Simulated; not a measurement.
# C6K2Mn6, r2SCAN: a self-consistent calculation at fixed positions

Program: an electronic-structure code (development build), plane waves with its own PAW datasets. The cell is disordered. It was generated, and needn't be a real material.

## Input

Lengths are in Å, energies in eV and positions fractional. Keys for the starting density, mixing and convergence are left out.

```yaml
crystal:
  lattice:
    - [5.714465, -0.54784, -0.989519]
    - [0.079595, 7.059612, -1.215116]
    - [-0.199158, 0.344325, 5.681829]
  atoms:
    - { symbol: C, position: [0.886012, 0.791032, 0.875408] }
    - { symbol: C, position: [0.217007, 0.829407, 0.748144] }
    - { symbol: C, position: [0.087397, 0.188874, 0.425264] }
    - { symbol: C, position: [0.867227, 0.356933, 0.601934] }
    - { symbol: C, position: [0.16299, 0.434605, 0.816068] }
    - { symbol: C, position: [0.398583, 0.264691, 0.600698] }
    - { symbol: K, position: [0.595661, 0.020326, 0.039685] }
    - { symbol: K, position: [0.84377, 0.696444, 0.402534] }
    - { symbol: Mn, position: [0.588853, 0.556646, 0.808624] }
    - { symbol: Mn, position: [0.966181, 0.350708, 0.100643] }
    - { symbol: Mn, position: [0.979887, 0.073557, 0.748803] }
    - { symbol: Mn, position: [0.434243, 0.398825, 0.20275] }
    - { symbol: Mn, position: [0.431934, 0.937337, 0.493839] }
    - { symbol: Mn, position: [0.223468, 0.707269, 0.100103] }
kpoints:
  mp_grid: { grid: [3, 3, 3], shift: [0.5, 0.0, 0.5] }
magnetization:
  spin_polarized: false
scf:
  occupations: { method: fermi_dirac }
  lower_state_search: "off"
hamiltonian:
  pseudopotentials: { kind: paw }
  xc: r2scan
basis:
  ecutwfc: 500
```

## Result

- Free energy: -27982.5300 eV per cell, -1998.7521 eV per atom (its zero depends on the PAW datasets)
- Energy extrapolated to zero smearing: -27982.1311 eV per cell
- Valence electrons: 132
- k-points at the start of the run: 14
- Spin: not polarised

Electrons near each atom are the smooth valence density's integral over a sphere (radii in Å: C 1.06, K 1.40, Mn 1.40). The spheres may overlap, only waves up to 11 Å⁻¹ are summed, and the values aren't ionic charges.

| Atom | Electrons |
|---|---|
| C 1 | 3.34 |
| C 2 | 3.32 |
| C 3 | 3.30 |
| C 4 | 3.24 |
| C 5 | 3.29 |
| C 6 | 3.25 |
| K 7 | 7.98 |
| K 8 | 8.00 |
| Mn 9 | 13.96 |
| Mn 10 | 14.15 |
| Mn 11 | 14.20 |
| Mn 12 | 13.98 |
| Mn 13 | 14.04 |
| Mn 14 | 14.24 |

Long-wave Fourier components of the smooth valence density, as its integral over the cell times exp(-iG·r), in electrons:

| h k l | d, Å | Re | Im |
|---|---|---|---|
| 0 1 0 | 7.099 | -7.52 | -0.10 |
| 1 0 0 | 5.679 | -1.57 | -7.48 |
| 0 0 1 | 5.526 | 13.1 | 2.24 |
| 0 1 -1 | 4.649 | -16.6 | -14.2 |
| 1 -1 0 | 4.614 | -0.12 | 7.60 |
| 1 0 -1 | 4.475 | 19.0 | -8.06 |
| 1 1 0 | 4.274 | 9.53 | -12.0 |
| 0 1 1 | 4.120 | -21.1 | 11.6 |
| 1 1 -1 | 3.854 | -0.05 | -1.42 |
| 1 -1 -1 | 3.721 | -4.03 | -5.92 |
| 1 0 1 | 3.590 | -3.60 | 5.15 |
| 0 2 0 | 3.549 | 7.69 | 9.06 |
| 1 -1 1 | 3.386 | -5.71 | 29.6 |
| 0 2 -1 | 3.171 | -21.2 | -17.8 |

This state isn't known to be the ground state.
